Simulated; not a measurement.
# Li2TlGa, a composed functional: a self-consistent calculation at fixed positions

Program: an electronic-structure code (development build), plane waves with its own PAW datasets. The cell is disordered. It was generated, and needn't be a real material.

## Input

Lengths are in Å, energies in eV and positions fractional. Keys for the starting density, mixing and convergence are left out.

```yaml
crystal:
  lattice:
    - [3.910853, -0.05268, -0.116503]
    - [-0.727936, 5.063386, 0.912912]
    - [-0.043027, -1.187801, 4.165868]
  atoms:
    - { symbol: Li, position: [0.658194, 0.870149, 0.315995] }
    - { symbol: Li, position: [0.205197, 0.379461, 0.26798] }
    - { symbol: Tl, position: [0.764785, 0.518568, 0.778538] }
    - { symbol: Ga, position: [0.276785, 0.984222, 0.817073] }
kpoints:
  mp_grid: { grid: [5, 4, 4], shift: [0.0, 0.0, 0.5] }
magnetization:
  spin_polarized: false
scf:
  occupations: { method: fermi_dirac }
  lower_state_search: "off"
hamiltonian:
  pseudopotentials: { kind: paw }
  xc:
    exchange: { pbe: { weight: 1.0, kappa: 0.681, mu: 0.1095 } }
    correlation: lyp
basis:
  ecutwfc: 420
```

## Result

- Free energy: -15372.9320 eV per cell, -3843.2330 eV per atom (its zero depends on the PAW datasets)
- Energy extrapolated to zero smearing: -15372.9056 eV per cell
- Valence electrons: 32
- k-points at the start of the run: 40
- Spin: not polarised

Electrons near each atom are the smooth valence density's integral over a sphere (radii in Å: Li 1.40, Tl 1.40, Ga 1.40). The spheres may overlap, only waves up to 11 Å⁻¹ are summed, and the values aren't ionic charges.

| Atom | Electrons |
|---|---|
| Li 1 | 2.60 |
| Li 2 | 2.56 |
| Tl 3 | 11.32 |
| Ga 4 | 11.78 |

Long-wave Fourier components of the smooth valence density, as its integral over the cell times exp(-iG·r), in electrons:

| h k l | d, Å | Re | Im |
|---|---|---|---|
| 0 1 0 | 5.103 | 0.94 | 2.40 |
| 0 0 1 | 4.306 | 4.90 | 14.7 |
| 1 0 0 | 3.858 | -1.49 | -1.71 |
| 0 1 -1 | 3.473 | 4.00 | -1.15 |
| 1 -1 0 | 3.351 | -1.03 | -13.4 |
| 0 1 1 | 3.135 | 0.46 | 1.64 |
| 1 0 -1 | 2.950 | -1.26 | -2.49 |
| 1 1 0 | 2.862 | -5.28 | -14.0 |
| 1 0 1 | 2.803 | 1.11 | -3.14 |
| 1 -1 1 | 2.676 | 15.2 | -8.28 |
| 1 -1 -1 | 2.615 | -17.1 | -2.14 |
| 0 2 0 | 2.551 | 13.5 | 3.67 |
| 1 1 -1 | 2.497 | -13.3 | -5.75 |
| 1 -2 0 | 2.308 | -3.54 | -2.13 |

This state isn't known to be the ground state.
